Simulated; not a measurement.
# Ni2IrSi2, PBE: a self-consistent calculation at fixed positions

Program: an electronic-structure code (development build), plane waves with its own PAW datasets. The cell is a known structure type with other elements put in, at an estimated volume. It was generated, and needn't be a real material.

## Input

Lengths are in Å, energies in eV and positions fractional. Keys for the starting density, mixing and convergence are left out.

```yaml
crystal:
  lattice:
    - [0.0, 3.761796, 0.0]
    - [3.761796, 0.0, 0.0]
    - [1.880898, 1.880898, -4.464557]
  atoms:
    - { symbol: Ni, position: [0.75, 0.25, 0.5] }
    - { symbol: Ni, position: [0.25, 0.75, 0.5] }
    - { symbol: Ir, position: [0.0, 0.0, 0.0] }
    - { symbol: Si, position: [0.371, 0.371, 0.258] }
    - { symbol: Si, position: [0.629, 0.629, 0.742] }
kpoints:
  mp_grid: { grid: [5, 5, 4], shift: [0.0, 0.0, 0.5] }
magnetization:
  spin_polarized: false
scf:
  occupations: { method: fermi_dirac, width: 0.092 }
  lower_state_search: "off"
hamiltonian:
  pseudopotentials: { kind: paw }
  xc: pbe
basis:
  ecutwfc: 420
```

## Result

- Free energy: -24886.5824 eV per cell, -4977.3165 eV per atom (its zero depends on the PAW datasets)
- Energy extrapolated to zero smearing: -24886.5459 eV per cell
- Valence electrons: 61
- k-points at the start of the run: 30
- Spin: not polarised

Electrons near each atom are the smooth valence density's integral over a sphere (radii in Å: Ni 1.38, Ir 1.40, Si 1.40). The spheres may overlap, only waves up to 11 Å⁻¹ are summed, and the values aren't ionic charges.

| Atom | Electrons |
|---|---|
| Ni 1 | 18.44 |
| Ni 2 | 18.44 |
| Ir 3 | 15.69 |
| Si 4 | 4.20 |
| Si 5 | 4.20 |

Long-wave Fourier components of the smooth valence density, as its integral over the cell times exp(-iG·r), in electrons:

| h k l | d, Å | Re | Im |
|---|---|---|---|
| 0 0 1 | 4.465 | -18.4 | 0.00 |
| 0 1 0 | 3.467 | 9.18 | 0.00 |
| 0 1 1 | 3.467 | 9.18 | 0.00 |
| 1 0 0 | 3.467 | 9.18 | 0.00 |
| 1 0 1 | 3.467 | 9.18 | 0.00 |
| 1 1 1 | 2.660 | -15.5 | 0.00 |
| 1 -1 0 | 2.660 | -15.5 | 0.00 |
| 0 1 2 | 2.334 | 7.92 | 0.00 |
| 0 1 -1 | 2.334 | 7.92 | 0.00 |
| 1 0 2 | 2.334 | 7.92 | 0.00 |
| 1 0 -1 | 2.334 | 7.92 | 0.00 |
| 1 1 0 | 2.285 | 30.2 | 0.00 |
| 1 1 2 | 2.285 | 30.2 | 0.00 |
| 1 -1 1 | 2.285 | 30.2 | 0.00 |

This state isn't known to be the ground state.
